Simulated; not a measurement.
# Ir2YSi2, PBE: a self-consistent calculation at fixed positions

Program: an electronic-structure code (development build), plane waves with its own PAW datasets. The cell is a known structure type with other elements put in, at an estimated volume. It was generated, and needn't be a real material.

## Input

Lengths are in Å, energies in eV and positions fractional. Keys for the starting density, mixing and convergence are left out.

```yaml
crystal:
  lattice:
    - [0.0, 4.23251, 0.0]
    - [4.23251, 0.0, 0.0]
    - [2.116255, 2.116255, -4.917775]
  atoms:
    - { symbol: Ir, position: [0.75, 0.25, 0.5] }
    - { symbol: Ir, position: [0.25, 0.75, 0.5] }
    - { symbol: "Y", position: [0.0, 0.0, 0.0] }
    - { symbol: Si, position: [0.375, 0.375, 0.25] }
    - { symbol: Si, position: [0.625, 0.625, 0.75] }
kpoints:
  mp_grid: { grid: [5, 5, 4], shift: [0.0, 0.0, 0.0] }
magnetization:
  spin_polarized: false
scf:
  occupations: { method: fermi_dirac }
  lower_state_search: "off"
hamiltonian:
  pseudopotentials: { kind: paw }
  xc: pbe
basis:
  ecutwfc: 420
```

## Result

- Free energy: -28996.0793 eV per cell, -5799.2159 eV per atom (its zero depends on the PAW datasets)
- Energy extrapolated to zero smearing: -28996.0397 eV per cell
- Valence electrons: 53
- k-points at the start of the run: 33
- Spin: not polarised

Electrons near each atom are the smooth valence density's integral over a sphere (radii in Å: Ir 1.40, Y 1.40, Si 1.40). The spheres may overlap, only waves up to 11 Å⁻¹ are summed, and the values aren't ionic charges.

| Atom | Electrons |
|---|---|
| Ir 1 | 16.12 |
| Ir 2 | 16.12 |
| Y 3 | 8.79 |
| Si 4 | 3.84 |
| Si 5 | 3.84 |

Long-wave Fourier components of the smooth valence density, as its integral over the cell times exp(-iG·r), in electrons:

| h k l | d, Å | Re | Im |
|---|---|---|---|
| 0 0 1 | 4.918 | -19.6 | 0.00 |
| 0 1 0 | 3.888 | 4.08 | 0.00 |
| 0 1 1 | 3.888 | 4.08 | 0.00 |
| 1 0 0 | 3.888 | 4.08 | 0.00 |
| 1 0 1 | 3.888 | 4.08 | 0.00 |
| 1 1 1 | 2.993 | -12.6 | 0.00 |
| 1 -1 0 | 2.993 | -12.6 | 0.00 |
| 0 1 2 | 2.592 | 5.20 | 0.00 |
| 0 1 -1 | 2.592 | 5.20 | 0.00 |
| 1 0 2 | 2.592 | 5.20 | 0.00 |
| 1 0 -1 | 2.592 | 5.20 | 0.00 |
| 1 1 0 | 2.557 | 20.8 | 0.00 |
| 1 1 2 | 2.557 | 20.8 | 0.00 |
| 1 -1 1 | 2.557 | 20.8 | 0.00 |

This state isn't known to be the ground state.
